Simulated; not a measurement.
# Sr6Ge4N4, PBE: a self-consistent calculation at fixed positions

Program: an electronic-structure code (development build), plane waves with its own PAW datasets. The cell is strained, with displaced atoms. It was generated, and needn't be a real material.

## Input

Lengths are in Å, energies in eV and positions fractional. Keys for the starting density, mixing and convergence are left out.

```yaml
crystal:
  lattice:
    - [8.999797, -0.00306, -0.000845]
    - [-0.001316, 3.870866, 0.000278]
    - [-3.667395, 0.001886, 8.887382]
  atoms:
    - { symbol: Sr, position: [0.317286, 0.226845, 0.938546] }
    - { symbol: Sr, position: [0.682568, 0.743102, 0.059794] }
    - { symbol: Sr, position: [0.530321, 0.259945, 0.676003] }
    - { symbol: Sr, position: [0.484888, 0.72423, 0.332031] }
    - { symbol: Sr, position: [0.126056, 0.253847, 0.349486] }
    - { symbol: Sr, position: [0.874596, 0.77009, 0.637967] }
    - { symbol: Ge, position: [0.753578, 0.259587, 0.351006] }
    - { symbol: Ge, position: [0.240119, 0.74164, 0.651884] }
    - { symbol: Ge, position: [0.918492, 0.253588, 0.950548] }
    - { symbol: Ge, position: [0.090089, 0.76351, 0.045195] }
    - { symbol: "N", position: [0.67094, 0.236142, 0.505687] }
    - { symbol: "N", position: [0.311202, 0.749276, 0.487958] }
    - { symbol: "N", position: [0.592625, 0.265411, 0.183981] }
    - { symbol: "N", position: [0.43213, 0.77449, 0.830841] }
kpoints:
  mp_grid: { grid: [2, 5, 2], shift: [0.0, 0.5, 0.0] }
magnetization:
  spin_polarized: false
scf:
  occupations: { method: fermi_dirac, width: 0.0255 }
  lower_state_search: "off"
hamiltonian:
  pseudopotentials: { kind: paw }
  xc: pbe
basis:
  ecutwfc: 420
```

## Result

- Free energy: -39989.7977 eV per cell, -2856.4141 eV per atom (its zero depends on the PAW datasets)
- Energy extrapolated to zero smearing: -39989.7911 eV per cell
- Valence electrons: 136
- k-points at the start of the run: 12
- Spin: not polarised

Electrons near each atom are the smooth valence density's integral over a sphere (radii in Å: Sr 1.40, Ge 1.40, N 1.02). The spheres may overlap, only waves up to 11 Å⁻¹ are summed, and the values aren't ionic charges.

| Atom | Electrons |
|---|---|
| Sr 1 | 8.15 |
| Sr 2 | 8.16 |
| Sr 3 | 8.14 |
| Sr 4 | 8.16 |
| Sr 5 | 8.08 |
| Sr 6 | 8.10 |
| Ge 7 | 13.93 |
| Ge 8 | 13.40 |
| Ge 9 | 13.01 |
| Ge 10 | 13.03 |
| N 11 | 4.84 |
| N 12 | 4.79 |
| N 13 | 4.98 |
| N 14 | 4.80 |

Long-wave Fourier components of the smooth valence density, as its integral over the cell times exp(-iG·r), in electrons:

| h k l | d, Å | Re | Im |
|---|---|---|---|
| 0 0 1 | 8.887 | 1.70 | -0.02 |
| 1 0 0 | 8.319 | -1.01 | 0.62 |
| 1 0 -1 | 7.718 | 0.18 | -1.48 |
| 1 0 1 | 5.169 | 28.9 | -0.72 |
| 1 0 -2 | 4.743 | 23.5 | 0.65 |
| 2 0 -1 | 4.480 | 38.9 | -0.81 |
| 0 0 2 | 4.444 | 14.7 | 1.75 |
| 2 0 0 | 4.160 | -8.87 | -3.98 |
| 0 1 0 | 3.871 | -0.10 | -0.14 |
| 2 0 -2 | 3.859 | 11.9 | -0.45 |
| 0 1 1 | 3.549 | -10.2 | 2.22 |
| 0 1 -1 | 3.549 | 13.9 | -2.04 |
| 1 -1 0 | 3.510 | -25.1 | -1.34 |
| 1 1 0 | 3.509 | 28.1 | -0.99 |

This state isn't known to be the ground state.
